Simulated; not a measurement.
# S8Nb4Na4, LDA: a self-consistent calculation at fixed positions

Program: an electronic-structure code (development build), plane waves with its own PAW datasets. The cell is a slab in vacuum. It was generated, and needn't be a real material.

## Input

Lengths are in Å, energies in eV and positions fractional. Keys for the starting density, mixing and convergence are left out.

```yaml
crystal:
  lattice:
    - [14.881254, 0.0, 0.0]
    - [-0.062613, -3.30274, 0.0]
    - [0.0, 0.0, 19.09670908]
  atoms:
    - { symbol: S, position: [0.141992, 0.410365, 0.37280771] }
    - { symbol: S, position: [0.136944, 0.944677, 0.52526322] }
    - { symbol: S, position: [0.641492, 0.911958, 0.42549265] }
    - { symbol: S, position: [0.633859, 0.440426, 0.5785932] }
    - { symbol: S, position: [0.356611, 0.435483, 0.3747134] }
    - { symbol: S, position: [0.352243, 0.929868, 0.52593943] }
    - { symbol: S, position: [0.857827, 0.893042, 0.4256511] }
    - { symbol: S, position: [0.849953, 0.437233, 0.57593597] }
    - { symbol: Nb, position: [0.24753, 0.440268, 0.47680093] }
    - { symbol: Nb, position: [0.247122, 0.944161, 0.62534461] }
    - { symbol: Nb, position: [0.749342, 0.428567, 0.47430907] }
    - { symbol: Nb, position: [0.746117, 0.931504, 0.62470909] }
    - { symbol: Na, position: [0.994959, 0.426511, 0.47738103] }
    - { symbol: Na, position: [0.995562, 0.922027, 0.62719229] }
    - { symbol: Na, position: [0.497846, 0.414341, 0.4743056] }
    - { symbol: Na, position: [0.49391, 0.939934, 0.62429782] }
kpoints:
  mp_grid: { grid: [2, 5, 1], shift: [0.0, 0.5, 0.0] }
magnetization:
  spin_polarized: false
scf:
  occupations: { method: fermi_dirac }
hamiltonian:
  pseudopotentials: { kind: paw }
  xc: lda
basis:
  ecutwfc: 420
efield:
  axis: 3
  dipole_correction: true
```

## Result

- Free energy: -30599.1191 eV per cell, -1912.4449 eV per atom (its zero depends on the PAW datasets)
- Energy extrapolated to zero smearing: -30598.8917 eV per cell
- Valence electrons: 136
- k-points at the start of the run: 6
- Spin: not polarised

Electrons near each atom are the smooth valence density's integral over a sphere (radii in Å: S 1.32, Nb 1.40, Na 1.40). The spheres may overlap, only waves up to 11 Å⁻¹ are summed, and the values aren't ionic charges.

| Atom | Electrons |
|---|---|
| S 1 | 4.98 |
| S 2 | 5.44 |
| S 3 | 5.32 |
| S 4 | 5.43 |
| S 5 | 5.00 |
| S 6 | 5.51 |
| S 7 | 5.33 |
| S 8 | 5.54 |
| Nb 9 | 11.43 |
| Nb 10 | 11.12 |
| Nb 11 | 11.39 |
| Nb 12 | 11.37 |
| Na 13 | 8.34 |
| Na 14 | 8.25 |
| Na 15 | 8.33 |
| Na 16 | 8.27 |

Long-wave Fourier components of the smooth valence density, as its integral over the cell times exp(-iG·r), in electrons:

| h k l | d, Å | Re | Im |
|---|---|---|---|
| 0 0 1 | 19.097 | -114 | 17.6 |
| 1 0 0 | 14.879 | -0.07 | -0.01 |
| 1 0 1 | 11.737 | -4.64 | -0.92 |
| 1 0 -1 | 11.737 | 4.83 | -0.78 |
| 0 0 2 | 9.548 | 62.3 | -21.4 |
| 1 0 2 | 8.036 | 5.33 | 2.23 |
| 1 0 -2 | 8.036 | -5.41 | 1.88 |
| 2 0 0 | 7.439 | -21.7 | 0.01 |
| 2 0 1 | 6.932 | 18.0 | -2.28 |
| 2 0 -1 | 6.932 | 17.9 | 2.09 |
| 0 0 3 | 6.366 | -11.6 | 8.04 |
| 2 0 2 | 5.868 | -9.61 | 2.67 |
| 2 0 -2 | 5.868 | -9.23 | -2.16 |
| 1 0 3 | 5.852 | -1.58 | -1.27 |

This state isn't known to be the ground state.
